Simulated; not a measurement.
# O8Ag6As2, a composed functional: a self-consistent calculation at fixed positions

Program: an electronic-structure code (development build), plane waves with its own PAW datasets. The cell is a slab in vacuum. It was generated, and needn't be a real material.

## Input

Lengths are in Å, energies in eV and positions fractional. Keys for the starting density, mixing and convergence are left out.

```yaml
crystal:
  lattice:
    - [6.005057, 0.0, 0.0]
    - [-0.080323, -6.043501, 0.0]
    - [0.0, 0.0, 16.386327]
  atoms:
    - { symbol: O, position: [0.348622, 0.347029, 0.105536] }
    - { symbol: O, position: [0.16241, 0.851774, 0.024762] }
    - { symbol: O, position: [0.638329, 0.682216, 0.097891] }
    - { symbol: O, position: [0.848084, 0.156124, 0.028733] }
    - { symbol: O, position: [0.641489, 0.347999, 0.21765] }
    - { symbol: O, position: [0.831993, 0.864275, 0.289713] }
    - { symbol: O, position: [0.357855, 0.653427, 0.209001] }
    - { symbol: O, position: [0.141645, 0.185425, 0.282665] }
    - { symbol: Ag, position: [0.242001, 0.534079, 0.343279] }
    - { symbol: Ag, position: [0.017613, 0.765197, 0.154831] }
    - { symbol: Ag, position: [0.785918, 0.498019, 0.33461] }
    - { symbol: Ag, position: [0.004365, 0.25491, 0.1484] }
    - { symbol: Ag, position: [0.49367, 0.999881, 0.065205] }
    - { symbol: Ag, position: [0.475842, 0.008652, 0.242955] }
    - { symbol: As, position: [0.999174, 0.022141, 0.338613] }
    - { symbol: As, position: [0.509042, 0.512465, 0.159388] }
kpoints:
  mp_grid: { grid: [3, 3, 1], shift: [0.0, 0.0, 0.0] }
magnetization:
  spin_polarized: false
scf:
  occupations: { method: fermi_dirac }
  lower_state_search: "off"
hamiltonian:
  pseudopotentials: { kind: paw }
  xc: { exchange: r2scan, correlation: pbesol }
basis:
  ecutwfc: 500
```

## Result

- Free energy: -59952.7576 eV per cell, -3747.0474 eV per atom (its zero depends on the PAW datasets)
- Energy extrapolated to zero smearing: -59952.5715 eV per cell
- Valence electrons: 192
- k-points at the start of the run: 5
- Spin: not polarised

Electrons near each atom are the smooth valence density's integral over a sphere (radii in Å: O 0.95, Ag 1.40, As 1.40). The spheres may overlap, only waves up to 11 Å⁻¹ are summed, and the values aren't ionic charges.

| Atom | Electrons |
|---|---|
| O 1 | 5.85 |
| O 2 | 5.29 |
| O 3 | 5.84 |
| O 4 | 5.29 |
| O 5 | 5.92 |
| O 6 | 5.87 |
| O 7 | 6.12 |
| O 8 | 5.89 |
| Ag 9 | 17.85 |
| Ag 10 | 17.85 |
| Ag 11 | 17.90 |
| Ag 12 | 17.90 |
| Ag 13 | 17.79 |
| Ag 14 | 17.90 |
| As 15 | 16.06 |
| As 16 | 18.60 |

Long-wave Fourier components of the smooth valence density, as the integral over the cell of the density times exp(-iG·r), in electrons:

| h k l | d, Å | Re | Im |
|---|---|---|---|
| 0 0 1 | 16.386 | 41.6 | -145 |
| 0 0 2 | 8.193 | -51.2 | -31.3 |
| 0 1 0 | 6.043 | 1.74 | 1.07 |
| 1 0 0 | 6.005 | 3.61 | -5.16 |
| 0 1 1 | 5.670 | 19.9 | 6.16 |
| 0 1 -1 | 5.670 | 18.8 | -6.78 |
| 1 0 1 | 5.638 | -18.9 | -5.85 |
| 1 0 -1 | 5.638 | -11.6 | 2.71 |
| 0 0 3 | 5.462 | 10.5 | -13.5 |
| 0 1 2 | 4.864 | 12.4 | -11.3 |
| 0 1 -2 | 4.864 | 13.5 | 12.3 |
| 1 0 2 | 4.843 | -5.71 | 20.0 |
| 1 0 -2 | 4.843 | -1.11 | -18.7 |
| 1 -1 0 | 4.288 | -0.76 | 2.03 |

This state isn't known to be the ground state.
